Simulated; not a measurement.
# Pr2Si4Ru4, PBE: a self-consistent calculation at fixed positions

Program: an electronic-structure code (development build), plane waves with its own PAW datasets. The cell is a slab in vacuum. It was generated, and needn't be a real material.

## Input

Lengths are in Å, energies in eV and positions fractional. Keys for the starting density, mixing and convergence are left out.

```yaml
crystal:
  lattice:
    - [8.441469, 0.0, 0.0]
    - [1.274872, 4.228765, 0.0]
    - [0.0, 0.0, 20.88641423]
  atoms:
    - { symbol: Pr, position: [0.790196, 0.082691, 0.43656062] }
    - { symbol: Pr, position: [0.37284, 0.308996, 0.55753999] }
    - { symbol: Si, position: [0.08957, 0.454333, 0.42437492] }
    - { symbol: Si, position: [0.675901, 0.670981, 0.54628739] }
    - { symbol: Si, position: [0.485017, 0.750609, 0.45231217] }
    - { symbol: Si, position: [0.050097, 0.975289, 0.57514647] }
    - { symbol: Ru, position: [0.181983, 0.903918, 0.46619593] }
    - { symbol: Ru, position: [0.765626, 0.09745, 0.5930369] }
    - { symbol: Ru, position: [0.393309, 0.289724, 0.40696311] }
    - { symbol: Ru, position: [0.974927, 0.502527, 0.53140216] }
kpoints:
  mp_grid: { grid: [3, 4, 1], shift: [0.5, 0.0, 0.0] }
magnetization:
  spin_polarized: false
scf:
  occupations: { method: fermi_dirac }
  lower_state_search: "off"
hamiltonian:
  pseudopotentials: { kind: paw }
  xc: pbe
efield:
  axis: 3
  dipole_correction: true
basis:
  ecutwfc: 420
```

## Result

- Free energy: -39926.4054 eV per cell, -3992.6405 eV per atom (its zero depends on the PAW datasets)
- Energy extrapolated to zero smearing: -39925.8412 eV per cell
- Valence electrons: 106
- k-points at the start of the run: 7
- Spin: not polarised

Electrons near each atom are the smooth valence density's integral over a sphere (radii in Å: Pr 1.40, Si 1.40, Ru 1.40). The spheres may overlap, only waves up to 11 Å⁻¹ are summed, and the values aren't ionic charges.

| Atom | Electrons |
|---|---|
| Pr 1 | 10.33 |
| Pr 2 | 10.34 |
| Si 3 | 3.51 |
| Si 4 | 3.48 |
| Si 5 | 3.47 |
| Si 6 | 3.56 |
| Ru 7 | 15.15 |
| Ru 8 | 15.04 |
| Ru 9 | 14.98 |
| Ru 10 | 15.22 |

Long-wave Fourier components of the smooth valence density, as its integral over the cell times exp(-iG·r), in electrons:

| h k l | d, Å | Re | Im |
|---|---|---|---|
| 0 0 1 | 20.886 | -95.4 | -0.71 |
| 0 0 2 | 10.443 | 67.6 | 1.14 |
| 1 0 0 | 8.082 | 6.87 | -2.98 |
| 1 0 1 | 7.537 | -18.8 | 9.43 |
| 1 0 -1 | 7.537 | 3.01 | -1.97 |
| 0 0 3 | 6.962 | -32.6 | -1.12 |
| 1 0 2 | 6.392 | 28.0 | -14.8 |
| 1 0 -2 | 6.392 | -7.24 | 3.54 |
| 1 0 3 | 5.275 | -31.1 | 16.9 |
| 1 0 -3 | 5.275 | 4.90 | -1.49 |
| 0 0 4 | 5.222 | 1.41 | 0.68 |
| 1 0 4 | 4.386 | 27.6 | -15.2 |
| 1 0 -4 | 4.386 | 1.85 | -2.72 |
| 1 1 0 | 4.290 | 2.63 | 22.1 |

This state isn't known to be the ground state.
